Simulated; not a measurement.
# Rb3Cl6Sc, r2SCAN: a self-consistent calculation at fixed positions

Program: an electronic-structure code (development build), plane waves with its own PAW datasets. The cell is a known structure type with other elements put in, at an estimated volume. It was generated, and needn't be a real material.

## Input

Lengths are in Å, energies in eV and positions fractional. Keys for the starting density, mixing and convergence are left out.

```yaml
crystal:
  lattice:
    - [0.0, 5.577477, 5.577477]
    - [5.577477, 0.0, 5.577477]
    - [5.577477, 5.577477, 0.0]
  atoms:
    - { symbol: Rb, position: [0.25, 0.25, 0.25] }
    - { symbol: Rb, position: [0.75, 0.75, 0.75] }
    - { symbol: Rb, position: [0.5, 0.5, 0.5] }
    - { symbol: Cl, position: [0.238, 0.762, 0.762] }
    - { symbol: Cl, position: [0.762, 0.238, 0.762] }
    - { symbol: Cl, position: [0.762, 0.238, 0.238] }
    - { symbol: Cl, position: [0.238, 0.762, 0.238] }
    - { symbol: Cl, position: [0.762, 0.762, 0.238] }
    - { symbol: Cl, position: [0.238, 0.238, 0.762] }
    - { symbol: Sc, position: [0.0, 0.0, 0.0] }
kpoints:
  mp_grid: { grid: [3, 3, 3], shift: [0.0, 0.0, 0.0] }
magnetization:
  spin_polarized: false
scf:
  occupations: { method: gaussian, width: 0.0241 }
  lower_state_search: "off"
hamiltonian:
  pseudopotentials: { kind: paw }
  xc: r2scan
basis:
  ecutwfc: 500
```

## Result

- Free energy: -18498.1602 eV per cell, -1849.8160 eV per atom (its zero depends on the PAW datasets)
- Energy extrapolated to zero smearing: -18498.1602 eV per cell
- Valence electrons: 80
- k-points at the start of the run: 4
- Spin: not polarised

Electrons near each atom are the smooth valence density's integral over a sphere (radii in Å: Rb 1.40, Cl 1.28, Sc 1.40). The spheres may overlap, only waves up to 11 Å⁻¹ are summed, and the values aren't ionic charges.

| Atom | Electrons |
|---|---|
| Rb 1 | 7.42 |
| Rb 2 | 7.42 |
| Rb 3 | 7.56 |
| Cl 4 | 6.22 |
| Cl 5 | 6.22 |
| Cl 6 | 6.22 |
| Cl 7 | 6.22 |
| Cl 8 | 6.22 |
| Cl 9 | 6.22 |
| Sc 10 | 9.16 |

Long-wave Fourier components of the smooth valence density, as its integral over the cell times exp(-iG·r), in electrons:

| h k l | d, Å | Re | Im |
|---|---|---|---|
| 0 0 1 | 6.440 | 4.67 | 0.00 |
| 0 1 0 | 6.440 | 4.67 | 0.00 |
| 1 0 0 | 6.440 | 4.67 | 0.00 |
| 1 1 1 | 6.440 | 4.67 | 0.00 |
| 0 1 1 | 5.577 | 13.9 | 0.00 |
| 1 0 1 | 5.577 | 13.9 | 0.00 |
| 1 1 0 | 5.577 | 13.9 | 0.00 |
| 1 2 1 | 3.944 | 14.5 | 0.00 |
| 2 1 1 | 3.944 | 14.5 | 0.00 |
| 0 1 -1 | 3.944 | 14.5 | 0.00 |
| 1 0 -1 | 3.944 | 14.5 | 0.00 |
| 1 1 2 | 3.944 | 14.5 | 0.00 |
| 1 -1 0 | 3.944 | 14.5 | 0.00 |
| 0 1 2 | 3.363 | 1.26 | 0.00 |

This state isn't known to be the ground state.
